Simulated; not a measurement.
# Sb4Rb4Mn4, r2SCAN: a self-consistent calculation at fixed positions

Program: an electronic-structure code (development build), plane waves with its own PAW datasets. The cell is strained, with displaced atoms. It was generated, and needn't be a real material.

## Input

Lengths are in Å, energies in eV and positions fractional. Keys for the starting density, mixing and convergence are left out.

```yaml
crystal:
  lattice:
    - [9.582805, 0.122017, -0.027427]
    - [0.061008, 4.745877, -0.028507]
    - [-0.024525, -0.050983, 8.57012]
  atoms:
    - { symbol: Sb, position: [0.000784, 0.507834, 0.186878] }
    - { symbol: Sb, position: [0.478482, 0.48919, 0.172042] }
    - { symbol: Sb, position: [0.241036, 0.991195, 0.836553] }
    - { symbol: Sb, position: [0.780195, 0.987361, 0.816289] }
    - { symbol: Rb, position: [0.992169, 0.526126, 0.682858] }
    - { symbol: Rb, position: [0.50045, 0.527265, 0.632343] }
    - { symbol: Rb, position: [0.247243, 0.006721, 0.328752] }
    - { symbol: Rb, position: [0.732777, 0.996019, 0.351216] }
    - { symbol: Mn, position: [0.990421, 0.038126, 0.011909] }
    - { symbol: Mn, position: [0.507571, 0.003945, 0.993529] }
    - { symbol: Mn, position: [0.245328, 0.507361, 0.008796] }
    - { symbol: Mn, position: [0.750314, 0.500912, 0.012983] }
kpoints:
  mp_grid: { grid: [2, 4, 2], shift: [0.5, 0.0, 0.0] }
magnetization:
  spin_polarized: false
scf:
  occupations: { method: gaussian, width: 0.025 }
  lower_state_search: "off"
hamiltonian:
  pseudopotentials: { kind: paw }
  xc: r2scan
basis:
  ecutwfc: 500
```

## Result

- Free energy: -54717.3654 eV per cell, -4559.7805 eV per atom (its zero depends on the PAW datasets)
- Energy extrapolated to zero smearing: -54717.3626 eV per cell
- Valence electrons: 156
- k-points at the start of the run: 8
- Spin: not polarised

Electrons near each atom are the smooth valence density's integral over a sphere (radii in Å: Sb 1.40, Rb 1.40, Mn 1.40). The spheres may overlap, only waves up to 11 Å⁻¹ are summed, and the values aren't ionic charges.

| Atom | Electrons |
|---|---|
| Sb 1 | 13.15 |
| Sb 2 | 13.17 |
| Sb 3 | 13.12 |
| Sb 4 | 13.15 |
| Rb 5 | 7.51 |
| Rb 6 | 7.46 |
| Rb 7 | 7.49 |
| Rb 8 | 7.47 |
| Mn 9 | 14.16 |
| Mn 10 | 13.98 |
| Mn 11 | 14.15 |
| Mn 12 | 13.98 |

Long-wave Fourier components of the smooth valence density, as the integral over the cell of the density times exp(-iG·r), in electrons:

| h k l | d, Å | Re | Im |
|---|---|---|---|
| 1 0 0 | 9.580 | 3.34 | -0.28 |
| 0 0 1 | 8.570 | 64.8 | -3.18 |
| 1 0 -1 | 6.405 | 5.78 | -4.46 |
| 1 0 1 | 6.370 | 0.25 | 0.53 |
| 2 0 0 | 4.790 | 0.48 | 4.80 |
| 0 1 0 | 4.745 | -0.20 | 0.67 |
| 1 1 0 | 4.295 | 1.29 | 1.23 |
| 0 0 2 | 4.285 | 11.8 | -2.95 |
| 1 -1 0 | 4.209 | 1.48 | 3.51 |
| 2 0 -1 | 4.191 | 0.90 | 21.2 |
| 0 1 -1 | 4.172 | 3.73 | -25.2 |
| 2 0 1 | 4.171 | -2.54 | -16.0 |
| 0 1 1 | 4.130 | -2.94 | 19.0 |
| 1 0 -2 | 3.919 | -6.65 | -0.19 |

This state isn't known to be the ground state. Spin polarisation was switched off, and a magnetic state may lie much lower.
